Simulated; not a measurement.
# BPd2, LDA +U: a self-consistent calculation at fixed positions

Program: an electronic-structure code (development build), plane waves with its own PAW datasets. The cell is a crystal's, with a point defect. It was generated, and needn't be a real material.

## Input

Lengths are in Å, energies in eV and positions fractional. Keys for the starting density, mixing and convergence are left out.

```yaml
crystal:
  lattice:
    - [-0.002032, 3.019775, 3.020279]
    - [3.01386, 0.002199, 3.016049]
    - [3.017743, 3.019428, -0.001685]
  atoms:
    - { symbol: B, position: [0.962719, 0.007783, 0.048772] }
    - { symbol: Pd, position: [0.324582, 0.218003, 0.186502] }
    - { symbol: Pd, position: [0.693239, 0.756834, 0.803818] }
kpoints:
  mp_grid: { grid: [5, 5, 5], shift: [0.5, 0.0, 0.5] }
magnetization:
  spin_polarized: false
scf:
  occupations: { method: fermi_dirac }
  lower_state_search: "off"
hamiltonian:
  pseudopotentials: { kind: paw }
  xc: lda
  hubbard:
    projectors: all-electron-ortho-atomic
    sites: [{ species: Pd, l: d, u_eff: 3.43 }]
basis:
  ecutwfc: 420
```

## Result

- Free energy: -13833.8905 eV per cell, -4611.2968 eV per atom (its zero depends on the PAW datasets)
- Energy extrapolated to zero smearing: -13833.8781 eV per cell
- Valence electrons: 39
- k-points at the start of the run: 63
- Spin: not polarised

Electrons near each atom are the smooth valence density's integral over a sphere (radii in Å: B 1.15, Pd 1.40). The spheres may overlap, only waves up to 11 Å⁻¹ are summed, and the values aren't ionic charges.

| Atom | Electrons |
|---|---|
| B 1 | 2.13 |
| Pd 2 | 17.18 |
| Pd 3 | 17.12 |

Eigenvalues of the Hubbard occupation matrices (for one spin):

- Pd 2 4d: 0.90 0.92 0.94 0.96 0.96
- Pd 3 4d: 0.93 0.93 0.94 0.94 0.94

Long-wave Fourier components of the smooth valence density, as its integral over the cell times exp(-iG·r), in electrons:

| h k l | d, Å | Re | Im |
|---|---|---|---|
| 1 0 0 | 3.488 | -9.03 | 0.94 |
| 0 0 1 | 3.487 | 10.7 | -0.15 |
| 1 1 1 | 3.484 | -0.58 | -0.29 |
| 0 1 0 | 3.481 | 4.59 | 0.18 |
| 1 1 0 | 3.019 | -21.2 | -0.28 |
| 1 0 1 | 3.018 | -22.1 | 0.54 |
| 0 1 1 | 3.017 | -19.4 | -2.70 |
| 1 0 -1 | 2.136 | 11.9 | -0.75 |
| 2 1 1 | 2.135 | 15.8 | 0.00 |
| 1 1 2 | 2.135 | 15.1 | 1.02 |
| 0 1 -1 | 2.134 | 16.2 | 0.90 |
| 1 -1 0 | 2.133 | 14.3 | -1.76 |
| 1 2 1 | 2.132 | 16.3 | 2.02 |
| 2 1 0 | 1.822 | 8.39 | -0.18 |

This state isn't known to be the ground state.
